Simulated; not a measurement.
# CsO2Cu3, a composed functional: a self-consistent calculation at fixed positions

Program: an electronic-structure code (development build), plane waves with its own PAW datasets. The cell is strained, with displaced atoms. It was generated, and needn't be a real material.

## Input

Lengths are in Å, energies in eV and positions fractional. Keys for the starting density, mixing and convergence are left out.

```yaml
crystal:
  lattice:
    - [2.705407, 4.867123, -0.064517]
    - [-2.456889, 4.723641, -0.160709]
    - [0.099709, -0.13479, 5.625396]
  atoms:
    - { symbol: Cs, position: [0.006993, 0.999109, 0.501976] }
    - { symbol: O, position: [0.34168, 0.325316, 0.185218] }
    - { symbol: O, position: [0.685393, 0.657938, 0.83039] }
    - { symbol: Cu, position: [0.498404, 0.01615, 0.004071], spin: 1.0 }
    - { symbol: Cu, position: [0.502479, 0.51644, 0.997533], spin: 1.0 }
    - { symbol: Cu, position: [0.005545, 0.49413, 0.001893], spin: 1.0 }
kpoints:
  mp_grid: { grid: [2, 2, 2], shift: [0, 0, 0] }
magnetization:
  spin_polarized: true
scf:
  occupations: { method: fermi_dirac, width: 0.02 }
hamiltonian:
  pseudopotentials: { kind: paw }
  xc: { preset: r2scan0, exx: 0.096 }
basis:
  ecutwfc: 500
```

## Result

The hybrid ran on the mesh above. Its free energy and density were then corrected to a 4×4×3 mesh, by adding the change that an r2SCAN run showed between the two meshes.

- Free energy: -26713.1929 eV per cell, -4452.1988 eV per atom (its zero depends on the PAW datasets)
- Valence electrons: 78
- k-points at the start of the run: 8
- Spin: collinear, with every site's spin moment under 0.01 μB

Electrons near each atom are the smooth valence density's integral over a sphere (radii in Å: Cs 1.40, O 0.95, Cu 1.40). The spheres may overlap, only waves up to 11 Å⁻¹ are summed, and the values aren't ionic charges.

| Atom | Electrons |
|---|---|
| Cs 1 | 6.68 |
| O 2 | 5.77 |
| O 3 | 5.75 |
| Cu 4 | 19.73 |
| Cu 5 | 18.71 |
| Cu 6 | 19.15 |

Long-wave Fourier components of the smooth valence density, as the integral over the cell of the density times exp(-iG·r), in electrons:

| h k l | d, Å | Re | Im |
|---|---|---|---|
| 0 0 1 | 5.618 | 50.9 | -0.55 |
| 1 1 0 | 4.786 | -17.1 | -0.52 |
| 1 0 0 | 4.646 | -16.5 | -0.30 |
| 0 1 0 | 4.437 | -16.8 | -0.85 |
| 1 1 -1 | 3.734 | -30.2 | -1.36 |
| 1 0 1 | 3.599 | -29.5 | 1.06 |
| 0 1 -1 | 3.580 | -14.0 | 0.39 |
| 1 0 -1 | 3.561 | -13.7 | -0.52 |
| 1 1 1 | 3.558 | -14.2 | 0.12 |
| 0 1 1 | 3.392 | -28.6 | -1.00 |
| 0 0 2 | 2.809 | 39.6 | -0.16 |
| 2 1 0 | 2.782 | -3.10 | 0.01 |
| 1 2 0 | 2.648 | -2.79 | 6.28 |
| 1 -1 0 | 2.577 | -3.51 | -0.56 |

This state isn't known to be the ground state.
